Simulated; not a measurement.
# La2B4C4, LDA: a self-consistent calculation at fixed positions

Program: an electronic-structure code (development build), plane waves with its own PAW datasets. The cell is strained, with displaced atoms. It was generated, and needn't be a real material.

## Input

Lengths are in Å, energies in eV and positions fractional. Keys for the starting density, mixing and convergence are left out.

```yaml
crystal:
  lattice:
    - [5.503311, -0.015039, 0.001736]
    - [-0.015039, 5.442326, -0.082186]
    - [0.001272, -0.060227, 3.992087]
  atoms:
    - { symbol: La, position: [0.986222, 0.981581, 0.973568] }
    - { symbol: La, position: [0.498621, 0.509422, 0.997403] }
    - { symbol: B, position: [0.361781, 0.83893, 0.512946] }
    - { symbol: B, position: [0.131664, 0.35029, 0.536414] }
    - { symbol: B, position: [0.621908, 0.138953, 0.512986] }
    - { symbol: B, position: [0.86494, 0.632274, 0.485561] }
    - { symbol: C, position: [0.137459, 0.64718, 0.52258] }
    - { symbol: C, position: [0.31609, 0.131313, 0.512509] }
    - { symbol: C, position: [0.838463, 0.363631, 0.528428] }
    - { symbol: C, position: [0.670391, 0.81612, 0.52792] }
kpoints:
  mp_grid: { grid: [3, 4, 5], shift: [0.5, 0.5, 0.5] }
magnetization:
  spin_polarized: false
scf:
  occupations: { method: methfessel_paxton, width: 0.0237 }
  lower_state_search: "off"
hamiltonian:
  pseudopotentials: { kind: paw }
  xc: lda
basis:
  ecutwfc: 420
```

## Result

- Free energy: -13726.2076 eV per cell, -1372.6208 eV per atom (its zero depends on the PAW datasets)
- Energy extrapolated to zero smearing: -13726.2076 eV per cell
- Valence electrons: 50
- k-points at the start of the run: 30
- Spin: not polarised

Electrons near each atom are the smooth valence density's integral over a sphere (radii in Å: La 1.40, B 1.15, C 1.06). The spheres may overlap, only waves up to 11 Å⁻¹ are summed, and the values aren't ionic charges.

| Atom | Electrons |
|---|---|
| La 1 | 8.29 |
| La 2 | 8.29 |
| B 3 | 3.49 |
| B 4 | 3.63 |
| B 5 | 3.16 |
| B 6 | 4.26 |
| C 7 | 4.26 |
| C 8 | 4.13 |
| C 9 | 4.21 |
| C 10 | 4.15 |

Long-wave Fourier components of the smooth valence density, as its integral over the cell times exp(-iG·r), in electrons:

| h k l | d, Å | Re | Im |
|---|---|---|---|
| 1 0 0 | 5.503 | 0.95 | 0.67 |
| 0 1 0 | 5.440 | -0.87 | 2.17 |
| 0 0 1 | 3.991 | -7.70 | 3.45 |
| 1 -1 0 | 3.880 | 5.53 | -0.79 |
| 1 1 0 | 3.858 | 4.15 | -0.47 |
| 0 1 -1 | 3.265 | 0.48 | -0.39 |
| 1 0 1 | 3.232 | -0.86 | 1.15 |
| 1 0 -1 | 3.230 | -0.81 | -0.55 |
| 0 1 1 | 3.172 | 0.59 | 0.60 |
| 1 -1 1 | 2.813 | 10.8 | 1.08 |
| 1 1 -1 | 2.804 | 12.1 | 1.37 |
| 1 -1 -1 | 2.752 | 11.2 | 0.85 |
| 2 0 0 | 2.752 | 2.20 | 0.23 |
| 1 1 1 | 2.745 | 11.8 | 1.57 |

This state isn't known to be the ground state.
